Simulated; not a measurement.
# TbGe2Co2, PBE: a self-consistent calculation at fixed positions

Program: an electronic-structure code (development build), plane waves with its own PAW datasets. The cell matches entry 1006162 of the Crystallography Open Database, at 1.010 times its volume per atom.

## Input

Lengths are in Å, energies in eV and positions fractional. Keys for the starting density, mixing and convergence are left out.

```yaml
crystal:
  lattice:
    - [0.0, 3.991715, 0.0]
    - [3.991715, 0.0, 0.0]
    - [1.995857, 1.995857, -5.068645]
  atoms:
    - { symbol: Tb, position: [0.0, 0.0, 0.0] }
    - { symbol: Ge, position: [0.3725, 0.3725, 0.255] }
    - { symbol: Ge, position: [0.6275, 0.6275, 0.745] }
    - { symbol: Co, position: [0.75, 0.25, 0.5] }
    - { symbol: Co, position: [0.25, 0.75, 0.5] }
kpoints:
  mp_grid: { grid: [5, 5, 4], shift: [0.0, 0.0, 0.0] }
magnetization:
  spin_polarized: false
scf:
  occupations: { method: fermi_dirac }
  lower_state_search: "off"
hamiltonian:
  pseudopotentials: { kind: paw }
  xc: pbe
basis:
  ecutwfc: 420
```

## Result

- Free energy: -28783.8831 eV per cell, -5756.7766 eV per atom (its zero depends on the PAW datasets)
- Energy extrapolated to zero smearing: -28783.4356 eV per cell
- Valence electrons: 81
- k-points at the start of the run: 33
- Spin: not polarised

Electrons near each atom are the smooth valence density's integral over a sphere (radii in Å: Tb 1.40, Ge 1.40, Co 1.39). The spheres may overlap, only waves up to 11 Å⁻¹ are summed, and the values aren't ionic charges.

| Atom | Electrons |
|---|---|
| Tb 1 | 16.87 |
| Ge 2 | 13.38 |
| Ge 3 | 13.38 |
| Co 4 | 16.87 |
| Co 5 | 16.87 |

Long-wave Fourier components of the smooth valence density, as its integral over the cell times exp(-iG·r), in electrons:

| h k l | d, Å | Re | Im |
|---|---|---|---|
| 0 0 1 | 5.069 | -15.6 | 0.00 |
| 0 1 0 | 3.714 | -1.57 | 0.00 |
| 0 1 1 | 3.714 | -1.57 | 0.00 |
| 1 0 0 | 3.714 | -1.57 | 0.00 |
| 1 0 1 | 3.714 | -1.57 | 0.00 |
| 1 1 1 | 2.823 | 5.28 | 0.00 |
| 1 -1 0 | 2.823 | 5.28 | 0.00 |
| 0 1 2 | 2.579 | 23.3 | 0.00 |
| 1 0 2 | 2.579 | 23.3 | 0.00 |
| 0 1 -1 | 2.579 | 23.3 | 0.00 |
| 1 0 -1 | 2.579 | 23.3 | 0.00 |
| 0 0 2 | 2.534 | 15.4 | 0.00 |
| 1 1 2 | 2.466 | 31.7 | 0.00 |
| 1 -1 1 | 2.466 | 31.7 | 0.00 |

This state isn't known to be the ground state.
